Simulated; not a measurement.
# Ba2B2Zn2, PBE: a self-consistent calculation at fixed positions

Program: an electronic-structure code (development build), plane waves with its own PAW datasets. The cell is a known structure type with other elements put in, then strained and with its atoms displaced. It was generated, and needn't be a real material.

## Input

Lengths are in Å, energies in eV and positions fractional. Keys for the starting density, mixing and convergence are left out.

```yaml
crystal:
  lattice:
    - [2.080846, 3.480572, -0.009685]
    - [-2.030611, 3.451568, 0.037434]
    - [-0.104002, 0.035361, 9.139584]
  atoms:
    - { symbol: Ba, position: [0.9841, 0.015554, 0.997532] }
    - { symbol: Ba, position: [0.024046, 0.952573, 0.501686] }
    - { symbol: B, position: [0.364377, 0.277998, 0.23637] }
    - { symbol: B, position: [0.651368, 0.639172, 0.770624] }
    - { symbol: Zn, position: [0.322993, 0.385999, 0.755357] }
    - { symbol: Zn, position: [0.734483, 0.650875, 0.257532] }
kpoints:
  mp_grid: { grid: [5, 5, 2], shift: [0.0, 0.0, 0.0] }
magnetization:
  spin_polarized: false
scf:
  occupations: { method: cold, width: 0.0138 }
  lower_state_search: "off"
hamiltonian:
  pseudopotentials: { kind: paw }
  xc: pbe
basis:
  ecutwfc: 420
```

## Result

- Free energy: -18846.3535 eV per cell, -3141.0589 eV per atom (its zero depends on the PAW datasets)
- Energy extrapolated to zero smearing: -18846.3534 eV per cell
- Valence electrons: 50
- k-points at the start of the run: 26
- Spin: not polarised

Electrons near each atom are the smooth valence density's integral over a sphere (radii in Å: Ba 1.40, B 1.15, Zn 1.40). The spheres may overlap, only waves up to 11 Å⁻¹ are summed, and the values aren't ionic charges.

| Atom | Electrons |
|---|---|
| Ba 1 | 7.46 |
| Ba 2 | 7.41 |
| B 3 | 2.40 |
| B 4 | 2.47 |
| Zn 5 | 11.43 |
| Zn 6 | 11.35 |

Long-wave Fourier components of the smooth valence density, as its integral over the cell times exp(-iG·r), in electrons:

| h k l | d, Å | Re | Im |
|---|---|---|---|
| 0 0 1 | 9.138 | 0.48 | 0.22 |
| 0 0 2 | 4.569 | -12.6 | 1.90 |
| 1 0 0 | 3.558 | 1.83 | 0.79 |
| 0 1 0 | 3.513 | -4.96 | 1.93 |
| 1 1 0 | 3.466 | -1.92 | 3.10 |
| 1 0 -1 | 3.333 | -14.5 | 3.25 |
| 0 1 1 | 3.306 | 10.2 | -4.29 |
| 1 0 1 | 3.298 | 13.9 | -2.46 |
| 0 1 -1 | 3.253 | -10.1 | 0.14 |
| 1 1 1 | 3.249 | -11.4 | 5.00 |
| 1 1 -1 | 3.232 | 11.7 | -5.15 |
| 0 0 3 | 3.046 | -0.46 | 0.29 |
| 1 0 -2 | 2.829 | 12.6 | -0.68 |
| 0 1 2 | 2.817 | 17.0 | -1.40 |

This state isn't known to be the ground state.
